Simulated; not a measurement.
# TbB2Co3, PBE: a self-consistent calculation at fixed positions

Program: an electronic-structure code (development build), plane waves with its own PAW datasets. The cell is strained, with displaced atoms. It was generated, and needn't be a real material.

## Input

Lengths are in Å, energies in eV and positions fractional. Keys for the starting density, mixing and convergence are left out.

```yaml
crystal:
  lattice:
    - [5.007669, -0.031137, 0.077724]
    - [-2.5308, 4.349293, 0.006108]
    - [0.046345, 0.030962, 3.050659]
  atoms:
    - { symbol: Tb, position: [0.993698, 0.006277, 0.003451] }
    - { symbol: B, position: [0.325738, 0.660786, 0.993985] }
    - { symbol: B, position: [0.669453, 0.331564, 0.993327] }
    - { symbol: Co, position: [0.500098, 0.998249, 0.496054] }
    - { symbol: Co, position: [0.502489, 0.504236, 0.502962] }
    - { symbol: Co, position: [0.999923, 0.510434, 0.490075] }
kpoints:
  mp_grid: { grid: [4, 4, 6], shift: [0.5, 0.0, 0.0] }
magnetization:
  spin_polarized: false
scf:
  occupations: { method: fermi_dirac }
  lower_state_search: "off"
hamiltonian:
  pseudopotentials: { kind: paw }
  xc: pbe
basis:
  ecutwfc: 420
```

## Result

- Free energy: -25631.6411 eV per cell, -4271.9402 eV per atom (its zero depends on the PAW datasets)
- Energy extrapolated to zero smearing: -25631.2158 eV per cell
- Valence electrons: 76
- k-points at the start of the run: 48
- Spin: not polarised

Electrons near each atom are the smooth valence density's integral over a sphere (radii in Å: Tb 1.40, B 1.15, Co 1.39). The spheres may overlap, only waves up to 11 Å⁻¹ are summed, and the values aren't ionic charges.

| Atom | Electrons |
|---|---|
| Tb 1 | 16.99 |
| B 2 | 2.99 |
| B 3 | 2.97 |
| Co 4 | 17.30 |
| Co 5 | 17.28 |
| Co 6 | 17.37 |

Long-wave Fourier components of the smooth valence density, as its integral over the cell times exp(-iG·r), in electrons:

| h k l | d, Å | Re | Im |
|---|---|---|---|
| 1 -1 0 | 4.359 | -2.13 | 0.55 |
| 0 1 0 | 4.333 | -2.07 | 0.88 |
| 1 0 0 | 4.310 | -1.94 | 0.79 |
| 0 0 1 | 3.049 | -23.5 | -1.01 |
| 1 0 1 | 2.534 | 20.5 | -0.72 |
| 0 1 1 | 2.518 | 20.4 | -1.64 |
| 1 -1 1 | 2.518 | 20.2 | 2.24 |
| 1 -2 0 | 2.516 | 0.27 | 2.42 |
| 2 -1 0 | 2.503 | 0.35 | 0.34 |
| 1 1 0 | 2.488 | 0.38 | 0.23 |
| 1 -1 -1 | 2.479 | 20.1 | 0.33 |
| 0 1 -1 | 2.470 | 20.0 | -1.52 |
| 1 0 -1 | 2.447 | 20.0 | 1.06 |
| 2 -2 0 | 2.179 | 38.4 | 2.68 |

This state isn't known to be the ground state.
